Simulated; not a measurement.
# O4ScBi2Cl, r2SCAN: a self-consistent calculation at fixed positions

Program: an electronic-structure code (development build), plane waves with its own PAW datasets. The cell is a known structure type with other elements put in, then strained and with its atoms displaced. It was generated, and needn't be a real material.

## Input

Lengths are in Å, energies in eV and positions fractional. Keys for the starting density, mixing and convergence are left out.

```yaml
crystal:
  lattice:
    - [3.654414, -0.070287, 0.0279]
    - [-0.070287, 3.652576, -0.05129]
    - [0.06825, -0.125465, 8.973877]
  atoms:
    - { symbol: O, position: [0.527849, 0.004657, 0.848305] }
    - { symbol: O, position: [0.975215, 0.511634, 0.850924] }
    - { symbol: O, position: [0.50508, 0.984717, 0.143757] }
    - { symbol: O, position: [0.014496, 0.509662, 0.148655] }
    - { symbol: Sc, position: [0.973021, 0.976086, 0.988348] }
    - { symbol: Bi, position: [0.503814, 0.496032, 0.744353] }
    - { symbol: Bi, position: [0.456194, 0.504437, 0.259559] }
    - { symbol: Cl, position: [0.004052, 0.976568, 0.499065] }
kpoints:
  mp_grid: { grid: [5, 5, 2], shift: [0.5, 0.0, 0.5] }
magnetization:
  spin_polarized: false
scf:
  occupations: { method: fermi_dirac, width: 0.1258 }
  lower_state_search: "off"
hamiltonian:
  pseudopotentials: { kind: paw }
  xc: r2scan
basis:
  ecutwfc: 500
```

## Result

- Free energy: -30325.1192 eV per cell, -3790.6399 eV per atom (its zero depends on the PAW datasets)
- Energy extrapolated to zero smearing: -30325.1192 eV per cell
- Valence electrons: 72
- k-points at the start of the run: 25
- Spin: not polarised

Electrons near each atom are the smooth valence density's integral over a sphere (radii in Å: O 0.95, Sc 1.40, Bi 1.40, Cl 1.28). The spheres may overlap, only waves up to 11 Å⁻¹ are summed, and the values aren't ionic charges.

| Atom | Electrons |
|---|---|
| O 1 | 5.91 |
| O 2 | 5.91 |
| O 3 | 5.83 |
| O 4 | 5.88 |
| Sc 5 | 9.76 |
| Bi 6 | 13.20 |
| Bi 7 | 13.17 |
| Cl 8 | 6.22 |

Long-wave Fourier components of the smooth valence density, as its integral over the cell times exp(-iG·r), in electrons:

| h k l | d, Å | Re | Im |
|---|---|---|---|
| 0 0 1 | 8.970 | 16.1 | 0.84 |
| 0 0 2 | 4.485 | -14.2 | 1.54 |
| 1 0 0 | 3.652 | -6.77 | 0.18 |
| 0 1 0 | 3.650 | -7.13 | 2.77 |
| 0 1 -1 | 3.413 | 2.94 | 0.39 |
| 1 0 1 | 3.400 | -0.60 | 2.21 |
| 1 0 -1 | 3.366 | 7.68 | 2.15 |
| 0 1 1 | 3.348 | 4.54 | 1.65 |
| 0 0 3 | 2.990 | -12.1 | 0.52 |
| 0 1 -2 | 2.870 | 24.0 | 0.71 |
| 1 0 2 | 2.852 | 22.0 | 3.04 |
| 1 0 -2 | 2.812 | 24.8 | 1.63 |
| 0 1 2 | 2.793 | 23.8 | 1.53 |
| 1 -1 0 | 2.632 | 5.14 | 1.62 |

This state isn't known to be the ground state.
